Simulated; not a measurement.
# RuB, a composed functional: a self-consistent calculation at fixed positions

Program: an electronic-structure code (development build), plane waves with its own PAW datasets. The cell is a known structure type with other elements put in, then strained and with its atoms displaced. It was generated, and needn't be a real material.

## Input

Lengths are in Å, energies in eV and positions fractional. Keys for the starting density, mixing and convergence are left out.

```yaml
crystal:
  lattice:
    - [2.983777, 0.010595, 0.0019]
    - [0.010595, 2.994417, -0.005039]
    - [0.0019, -0.005039, 2.995785]
  atoms:
    - { symbol: Ru, position: [0.493476, 0.463805, 0.460589] }
    - { symbol: B, position: [0.9503, 0.971592, 0.036106] }
kpoints:
  mp_grid: { grid: [6, 6, 6], shift: [0.0, 0.0, 0.5] }
magnetization:
  spin_polarized: false
scf:
  occupations: { method: fermi_dirac }
  lower_state_search: "off"
hamiltonian:
  pseudopotentials: { kind: paw }
  xc: { exchange: r2scan, correlation: pbe }
basis:
  ecutwfc: 500
```

## Result

- Free energy: -6044.8730 eV per cell, -3022.4365 eV per atom (its zero depends on the PAW datasets)
- Energy extrapolated to zero smearing: -6044.8401 eV per cell
- Valence electrons: 19
- k-points at the start of the run: 108
- Spin: not polarised

Electrons near each atom are the smooth valence density's integral over a sphere (radii in Å: Ru 1.40, B 1.15). The spheres may overlap, only waves up to 11 Å⁻¹ are summed, and the values aren't ionic charges.

| Atom | Electrons |
|---|---|
| Ru 1 | 14.90 |
| B 2 | 2.34 |

Long-wave Fourier components of the smooth valence density, as its integral over the cell times exp(-iG·r), in electrons:

| h k l | d, Å | Re | Im |
|---|---|---|---|
| 0 0 1 | 2.996 | -8.09 | -2.71 |
| 0 1 0 | 2.994 | -8.11 | -1.95 |
| 1 0 0 | 2.984 | -8.37 | 0.03 |
| 0 1 -1 | 2.121 | 6.75 | 0.07 |
| 1 1 0 | 2.121 | 6.49 | 1.90 |
| 1 0 1 | 2.115 | 6.52 | 1.83 |
| 0 1 1 | 2.114 | 6.05 | 2.83 |
| 1 0 -1 | 2.113 | 6.52 | -1.03 |
| 1 -1 0 | 2.106 | 6.57 | -1.08 |
| 1 1 -1 | 1.732 | -4.34 | 0.00 |
| 1 1 1 | 1.730 | -3.71 | -2.15 |
| 1 -1 1 | 1.726 | -4.26 | -0.28 |
| 1 -1 -1 | 1.720 | -3.86 | 1.89 |
| 0 0 2 | 1.498 | 2.70 | 1.43 |

This state isn't known to be the ground state.
